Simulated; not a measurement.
# O2H2Li2, B3LYP: a self-consistent calculation at fixed positions

Program: an electronic-structure code (development build), plane waves with its own PAW datasets. The cell is strained, with displaced atoms. It was generated, and needn't be a real material.

## Input

Lengths are in Å, energies in eV and positions fractional. Keys for the starting density, mixing and convergence are left out.

```yaml
crystal:
  lattice:
    - [3.406667, 0.040712, 0.063521]
    - [0.040712, 3.539615, -0.022753]
    - [0.077637, -0.027809, 4.274834]
  atoms:
    - { symbol: O, position: [0.996692, 0.500863, 0.195976] }
    - { symbol: O, position: [0.495381, 0.021184, 0.791932] }
    - { symbol: H, position: [0.993584, 0.506596, 0.414239] }
    - { symbol: H, position: [0.483594, 0.985562, 0.599699] }
    - { symbol: Li, position: [0.008673, 0.999984, 0.018478] }
    - { symbol: Li, position: [0.51325, 0.472527, 0.004767] }
kpoints:
  mp_grid: { grid: [4, 3, 3], shift: [0, 0, 0] }
magnetization:
  spin_polarized: false
scf:
  occupations: { method: fermi_dirac }
hamiltonian:
  pseudopotentials: { kind: paw }
  xc: b3lyp
basis:
  ecutwfc: 420
```

## Result

The hybrid ran on the mesh above. Its free energy and density were then corrected to a 5×5×4 mesh, by adding the change that a BLYP run showed between the two meshes.

- Free energy: -1585.9281 eV per cell, -264.3214 eV per atom (its zero depends on the PAW datasets)
- Valence electrons: 20
- k-points at the start of the run: 19
- Spin: not polarised

Electrons near each atom are the smooth valence density's integral over a sphere (radii in Å: O 0.95, H 0.66, Li 1.40). The spheres may overlap, only waves up to 11 Å⁻¹ are summed, and the values aren't ionic charges.

| Atom | Electrons |
|---|---|
| O 1 | 5.95 |
| O 2 | 6.04 |
| H 3 | 1.15 |
| H 4 | 1.50 |
| Li 5 | 3.88 |
| Li 6 | 4.04 |

Long-wave Fourier components of the smooth valence density, as its integral over the cell times exp(-iG·r), in electrons:

| h k l | d, Å | Re | Im |
|---|---|---|---|
| 0 0 1 | 4.272 | 6.60 | -0.12 |
| 0 1 0 | 3.539 | 0.00 | -0.94 |
| 1 0 0 | 3.404 | -0.01 | -0.02 |
| 0 1 -1 | 2.744 | -0.86 | -9.21 |
| 1 0 1 | 2.712 | 0.53 | -8.91 |
| 0 1 1 | 2.707 | 0.29 | 8.15 |
| 1 0 -1 | 2.616 | 0.04 | 8.75 |
| 1 1 0 | 2.483 | -5.30 | 0.33 |
| 1 -1 0 | 2.425 | -5.14 | -1.29 |
| 1 1 1 | 2.163 | 1.38 | -0.17 |
| 1 -1 1 | 2.142 | 2.14 | -0.94 |
| 0 0 2 | 2.136 | -2.22 | -0.92 |
| 1 1 -1 | 2.131 | 2.11 | 0.50 |
| 1 -1 -1 | 2.077 | 1.32 | -0.30 |

This state isn't known to be the ground state.
